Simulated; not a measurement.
# NaFeZr2F11, r2SCAN: a self-consistent calculation at fixed positions

Program: an electronic-structure code (development build), plane waves with its own PAW datasets. The cell is strained, with displaced atoms. It was generated, and needn't be a real material.

## Input

Lengths are in Å, energies in eV and positions fractional. Keys for the starting density, mixing and convergence are left out.

```yaml
crystal:
  lattice:
    - [4.66858, 3.468024, 0.002404]
    - [4.66861, -3.468065, 0.004861]
    - [3.522965, 0.002522, -7.162663]
  atoms:
    - { symbol: Na, position: [0.974941, 0.960606, 0.015114] }
    - { symbol: Fe, position: [0.985426, 0.014796, 0.491472] }
    - { symbol: Zr, position: [0.512371, 0.49608, 0.751102] }
    - { symbol: Zr, position: [0.49839, 0.502825, 0.228706] }
    - { symbol: F, position: [0.480106, 0.500491, 0.532313] }
    - { symbol: F, position: [0.346178, 0.652886, 0.009047] }
    - { symbol: F, position: [0.688924, 0.294736, 0.012624] }
    - { symbol: F, position: [0.23233, 0.287059, 0.380716] }
    - { symbol: F, position: [0.762073, 0.713198, 0.669563] }
    - { symbol: F, position: [0.246189, 0.241396, 0.90499] }
    - { symbol: F, position: [0.724731, 0.723068, 0.116039] }
    - { symbol: F, position: [0.167531, 0.823229, 0.697142] }
    - { symbol: F, position: [0.212598, 0.765445, 0.326153] }
    - { symbol: F, position: [0.768523, 0.225313, 0.275609] }
    - { symbol: F, position: [0.822219, 0.195284, 0.70824] }
kpoints:
  mp_grid: { grid: [4, 4, 3], shift: [0.5, 0.5, 0.0] }
magnetization:
  spin_polarized: false
scf:
  occupations: { method: fermi_dirac }
  lower_state_search: "off"
hamiltonian:
  pseudopotentials: { kind: paw }
  xc: r2scan
basis:
  ecutwfc: 500
```

## Result

- Free energy: -23288.5280 eV per cell, -1552.5685 eV per atom (its zero depends on the PAW datasets)
- Energy extrapolated to zero smearing: -23288.5276 eV per cell
- Valence electrons: 126
- k-points at the start of the run: 24
- Spin: not polarised

Electrons near each atom are the smooth valence density's integral over a sphere (radii in Å: Na 1.40, Fe 1.40, Zr 1.40, F 0.96). The spheres may overlap, only waves up to 11 Å⁻¹ are summed, and the values aren't ionic charges.

| Atom | Electrons |
|---|---|
| Na 1 | 8.43 |
| Fe 2 | 14.97 |
| Zr 3 | 10.22 |
| Zr 4 | 10.54 |
| F 5 | 6.85 |
| F 6 | 6.78 |
| F 7 | 6.75 |
| F 8 | 6.74 |
| F 9 | 6.74 |
| F 10 | 6.69 |
| F 11 | 6.82 |
| F 12 | 6.70 |
| F 13 | 6.76 |
| F 14 | 6.78 |
| F 15 | 6.72 |

Long-wave Fourier components of the smooth valence density, as its integral over the cell times exp(-iG·r), in electrons:

| h k l | d, Å | Re | Im |
|---|---|---|---|
| 0 0 1 | 7.165 | -3.73 | -0.10 |
| 0 1 0 | 5.345 | -5.29 | -0.84 |
| 1 0 0 | 5.343 | 0.14 | 3.09 |
| 1 0 1 | 5.012 | -12.9 | 6.82 |
| 0 1 1 | 5.010 | -8.95 | 2.40 |
| 1 1 1 | 4.609 | -6.29 | -0.99 |
| 1 1 0 | 4.191 | 53.9 | 1.91 |
| 0 1 -1 | 3.803 | -4.63 | -0.68 |
| 1 0 -1 | 3.801 | -8.29 | 2.40 |
| 1 1 2 | 3.624 | 0.39 | -2.25 |
| 0 0 2 | 3.583 | 4.26 | -5.13 |
| 1 -1 0 | 3.468 | 35.3 | 2.60 |
| 1 0 2 | 3.460 | 39.2 | -1.89 |
| 0 1 2 | 3.458 | 36.4 | 1.48 |

This state isn't known to be the ground state.
